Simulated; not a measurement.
# Ru2Al2, a composed functional: a self-consistent calculation at fixed positions

Program: an electronic-structure code (development build), plane waves with its own PAW datasets. The cell is disordered. It was generated, and needn't be a real material.

## Input

Lengths are in Å, energies in eV and positions fractional. Keys for the starting density, mixing and convergence are left out.

```yaml
crystal:
  lattice:
    - [3.750273, 0.216582, 0.164759]
    - [0.004438, 3.88189, 0.326902]
    - [0.228617, -0.772463, 3.709775]
  atoms:
    - { symbol: Ru, position: [0.777177, 0.56232, 0.048551] }
    - { symbol: Ru, position: [0.270531, 0.328417, 0.427206] }
    - { symbol: Al, position: [0.26202, 0.913308, 0.899067] }
    - { symbol: Al, position: [0.785667, 0.977449, 0.576678] }
kpoints:
  mp_grid: { grid: [5, 5, 5], shift: [0.0, 0.5, 0.5] }
magnetization:
  spin_polarized: false
scf:
  occupations: { method: fermi_dirac }
  lower_state_search: "off"
hamiltonian:
  pseudopotentials: { kind: paw }
  xc: { exchange: b88, correlation: vwn5 }
basis:
  ecutwfc: 420
```

## Result

- Free energy: -12994.2698 eV per cell, -3248.5674 eV per atom (its zero depends on the PAW datasets)
- Energy extrapolated to zero smearing: -12994.2143 eV per cell
- Valence electrons: 38
- k-points at the start of the run: 63
- Spin: not polarised

Electrons near each atom are the smooth valence density's integral over a sphere (radii in Å: Ru 1.40, Al 1.40). The spheres may overlap, only waves up to 11 Å⁻¹ are summed, and the values aren't ionic charges.

| Atom | Electrons |
|---|---|
| Ru 1 | 15.49 |
| Ru 2 | 15.49 |
| Al 3 | 2.94 |
| Al 4 | 2.94 |

Long-wave Fourier components of the smooth valence density, as its integral over the cell times exp(-iG·r), in electrons:

| h k l | d, Å | Re | Im |
|---|---|---|---|
| 0 1 0 | 3.857 | -14.2 | -5.06 |
| 0 0 1 | 3.750 | 0.56 | -7.33 |
| 1 0 0 | 3.734 | 0.67 | -0.10 |
| 0 1 -1 | 2.877 | -1.66 | 6.09 |
| 1 0 1 | 2.788 | 1.19 | 16.1 |
| 1 1 0 | 2.788 | -12.1 | -2.37 |
| 1 -1 0 | 2.589 | 9.69 | -5.21 |
| 0 1 1 | 2.532 | -6.12 | 13.7 |
| 1 0 -1 | 2.523 | 3.35 | 14.6 |
| 1 -1 1 | 2.303 | -5.50 | -12.4 |
| 1 1 -1 | 2.256 | 1.51 | -12.8 |
| 1 1 1 | 2.219 | 1.51 | -5.48 |
| 1 -1 -1 | 1.991 | -2.73 | -4.27 |
| 0 2 0 | 1.928 | 0.66 | 0.54 |

This state isn't known to be the ground state.
